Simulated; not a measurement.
# InAg2Y, a composed functional: a self-consistent calculation at fixed positions

Program: an electronic-structure code (development build), plane waves with its own PAW datasets. The cell is a known structure type with other elements put in, at an estimated volume, with no exact symmetry. It was generated, and needn't be a real material.

## Input

Lengths are in Å, energies in eV and positions fractional. Keys for the starting density, mixing and convergence are left out.

```yaml
crystal:
  lattice:
    - [0.00146959, 3.55520546, 3.55176971]
    - [3.54866467, 0.00391322, 3.54932508]
    - [3.54221635, 3.54631251, 0.01036153]
  atoms:
    - { symbol: In, position: [0.006376, 0.021089, 0.971326] }
    - { symbol: Ag, position: [0.225044, 0.263825, 0.246675] }
    - { symbol: Ag, position: [0.74121, 0.780446, 0.745173] }
    - { symbol: "Y", position: [0.506481, 0.485626, 0.518878] }
kpoints:
  mp_grid: { grid: [5, 5, 5], shift: [0.0, 0.5, 0.0] }
magnetization:
  spin_polarized: false
scf:
  occupations: { method: fermi_dirac }
  lower_state_search: "off"
hamiltonian:
  pseudopotentials: { kind: paw }
  xc: { exchange: slater, correlation: lda }
basis:
  ecutwfc: 420
```

## Result

- Free energy: -24120.3881 eV per cell, -6030.0970 eV per atom (its zero depends on the PAW datasets)
- Energy extrapolated to zero smearing: -24120.3641 eV per cell
- Valence electrons: 62
- k-points at the start of the run: 63
- Spin: not polarised

Electrons near each atom are the smooth valence density's integral over a sphere (radii in Å: In 1.40, Ag 1.40, Y 1.40). The spheres may overlap, only waves up to 11 Å⁻¹ are summed, and the values aren't ionic charges.

| Atom | Electrons |
|---|---|
| In 1 | 11.45 |
| Ag 2 | 18.09 |
| Ag 3 | 18.09 |
| Y 4 | 8.84 |

Long-wave Fourier components of the smooth valence density, as the integral over the cell of the density times exp(-iG·r), in electrons:

| h k l | d, Å | Re | Im |
|---|---|---|---|
| 1 1 1 | 4.101 | -0.48 | 0.58 |
| 1 0 0 | 4.099 | 3.99 | 0.08 |
| 0 1 0 | 4.095 | 3.98 | -2.12 |
| 0 0 1 | 4.085 | 2.23 | 2.53 |
| 1 0 1 | 3.549 | -13.2 | -3.50 |
| 1 1 0 | 3.545 | -13.3 | -0.24 |
| 0 1 1 | 3.545 | -13.1 | 3.43 |
| 2 1 1 | 2.513 | 31.7 | 1.46 |
| 1 -1 0 | 2.510 | 31.3 | 5.31 |
| 1 2 1 | 2.510 | 31.5 | -3.83 |
| 1 1 2 | 2.506 | 31.7 | 0.80 |
| 1 0 -1 | 2.504 | 31.7 | 0.69 |
| 0 1 -1 | 2.504 | 31.2 | -4.63 |
| 2 0 1 | 2.142 | 0.26 | 0.76 |

This state isn't known to be the ground state.
